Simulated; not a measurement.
# PtSnHf, r2SCAN: a self-consistent calculation at fixed positions

Program: an electronic-structure code (development build), plane waves with its own PAW datasets. The cell matches entry 1522662 of the Crystallography Open Database, at 1.033 times its volume per atom.

## Input

Lengths are in Å, energies in eV and positions fractional. Keys for the starting density, mixing and convergence are left out.

```yaml
crystal:
  lattice:
    - [0.0, 3.188906, 3.188906]
    - [3.188906, 0.0, 3.188906]
    - [3.188906, 3.188906, 0.0]
  atoms:
    - { symbol: Pt, position: [0.5, 0.5, 0.5] }
    - { symbol: Sn, position: [0.0, 0.0, 0.0] }
    - { symbol: Hf, position: [0.25, 0.25, 0.25] }
kpoints:
  mp_grid: { grid: [5, 5, 5], shift: [0.0, 0.0, 0.0] }
magnetization:
  spin_polarized: false
scf:
  occupations: { method: fermi_dirac }
  lower_state_search: "off"
hamiltonian:
  pseudopotentials: { kind: paw }
  xc: r2scan
basis:
  ecutwfc: 500
```

## Result

- Free energy: -34309.3151 eV per cell, -11436.4384 eV per atom (its zero depends on the PAW datasets)
- Energy extrapolated to zero smearing: -34309.2899 eV per cell
- Valence electrons: 58
- k-points at the start of the run: 10
- Spin: not polarised

Electrons near each atom are the smooth valence density's integral over a sphere (radii in Å: Pt 1.40, Sn 1.40, Hf 1.40). The spheres may overlap, only waves up to 11 Å⁻¹ are summed, and the values aren't ionic charges.

| Atom | Electrons |
|---|---|
| Pt 1 | 17.04 |
| Sn 2 | 12.50 |
| Hf 3 | 24.17 |

Long-wave Fourier components of the smooth valence density, as its integral over the cell times exp(-iG·r), in electrons:

| h k l | d, Å | Re | Im |
|---|---|---|---|
| 1 1 1 | 3.682 | -3.25 | 19.5 |
| 0 0 1 | 3.682 | -3.25 | -19.5 |
| 0 1 0 | 3.682 | -3.25 | -19.5 |
| 1 0 0 | 3.682 | -3.25 | -19.5 |
| 0 1 1 | 3.189 | 2.00 | 0.00 |
| 1 0 1 | 3.189 | 2.00 | 0.00 |
| 1 1 0 | 3.189 | 2.00 | 0.00 |
| 1 1 2 | 2.255 | 27.6 | 0.00 |
| 1 2 1 | 2.255 | 27.6 | 0.00 |
| 1 -1 0 | 2.255 | 27.6 | 0.00 |
| 2 1 1 | 2.255 | 27.6 | 0.00 |
| 0 1 -1 | 2.255 | 27.6 | 0.00 |
| 1 0 -1 | 2.255 | 27.6 | 0.00 |
| 0 1 2 | 1.923 | -0.97 | 11.5 |

This state isn't known to be the ground state.
